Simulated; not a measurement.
# Cl2B2N2H10, a composed functional: a self-consistent calculation at fixed positions

Program: an electronic-structure code (development build), plane waves with its own PAW datasets. The cell is a known structure type with other elements put in, at an estimated volume, with no exact symmetry. It was generated, and needn't be a real material.

## Input

Lengths are in Å, energies in eV and positions fractional. Keys for the starting density, mixing and convergence are left out.

```yaml
crystal:
  lattice:
    - [3.44881208, 3.02821084, -0.07230301]
    - [3.45667981, -3.03711489, -0.01845996]
    - [0.11227234, 0.07537261, -8.34211827]
  atoms:
    - { symbol: Cl, position: [0.659189, 0.346796, 0.157316] }
    - { symbol: Cl, position: [0.342353, 0.656926, 0.651648] }
    - { symbol: B, position: [0.853223, 0.141055, 0.97417] }
    - { symbol: B, position: [0.147549, 0.857348, 0.47966] }
    - { symbol: "N", position: [0.105091, 0.897347, 0.044926] }
    - { symbol: "N", position: [0.893213, 0.105234, 0.546488] }
    - { symbol: H, position: [0.973391, 0.317898, 0.908065] }
    - { symbol: H, position: [0.027065, 0.683679, 0.405302] }
    - { symbol: H, position: [0.683699, 0.027958, 0.910993] }
    - { symbol: H, position: [0.312672, 0.971873, 0.407656] }
    - { symbol: H, position: [0.213045, 0.785218, 0.951286] }
    - { symbol: H, position: [0.789138, 0.212287, 0.451984] }
    - { symbol: H, position: [0.013752, 0.7433, 0.114655] }
    - { symbol: H, position: [0.990417, 0.254023, 0.616747] }
    - { symbol: H, position: [0.262022, 0.989694, 0.11803] }
    - { symbol: H, position: [0.739937, 0.010632, 0.615084] }
kpoints:
  mp_grid: { grid: [4, 4, 2], shift: [0.0, 0.5, 0.0] }
magnetization:
  spin_polarized: false
scf:
  occupations: { method: fermi_dirac }
  lower_state_search: "off"
hamiltonian:
  pseudopotentials: { kind: paw }
  xc: { exchange: b88, correlation: pbe }
basis:
  ecutwfc: 420
```

## Result

- Free energy: -3415.8582 eV per cell, -213.4911 eV per atom (its zero depends on the PAW datasets)
- Energy extrapolated to zero smearing: -3415.8582 eV per cell
- Valence electrons: 40
- k-points at the start of the run: 16
- Spin: not polarised

Electrons near each atom are the smooth valence density's integral over a sphere (radii in Å: Cl 1.28, B 1.15, N 1.02, H 0.66). The spheres may overlap, only waves up to 11 Å⁻¹ are summed, and the values aren't ionic charges.

| Atom | Electrons |
|---|---|
| Cl 1 | 6.29 |
| Cl 2 | 6.32 |
| B 3 | 3.62 |
| B 4 | 3.66 |
| N 5 | 5.50 |
| N 6 | 5.54 |
| H 7 | 0.83 |
| H 8 | 0.80 |
| H 9 | 0.86 |
| H 10 | 0.86 |
| H 11 | 0.95 |
| H 12 | 0.93 |
| H 13 | 0.92 |
| H 14 | 0.88 |
| H 15 | 0.82 |
| H 16 | 0.93 |

Long-wave Fourier components of the smooth valence density, as its integral over the cell times exp(-iG·r), in electrons:

| h k l | d, Å | Re | Im |
|---|---|---|---|
| 0 0 1 | 8.339 | -0.18 | -0.04 |
| 0 1 0 | 4.563 | 6.19 | 0.04 |
| 1 0 0 | 4.550 | 6.20 | 0.03 |
| 0 0 2 | 4.170 | 9.88 | -11.3 |
| 1 0 1 | 4.047 | 3.29 | 2.13 |
| 0 1 1 | 4.010 | -3.04 | -1.76 |
| 0 1 -1 | 3.996 | 3.11 | -2.11 |
| 1 0 -1 | 3.943 | -2.97 | 1.87 |
| 1 1 0 | 3.452 | 19.6 | -0.15 |
| 1 1 1 | 3.220 | -0.29 | -0.04 |
| 1 1 -1 | 3.160 | 0.01 | -0.05 |
| 1 0 2 | 3.123 | 8.35 | 1.11 |
| 0 1 2 | 3.084 | 8.62 | 1.50 |
| 0 1 -2 | 3.072 | 8.37 | -1.09 |

This state isn't known to be the ground state.
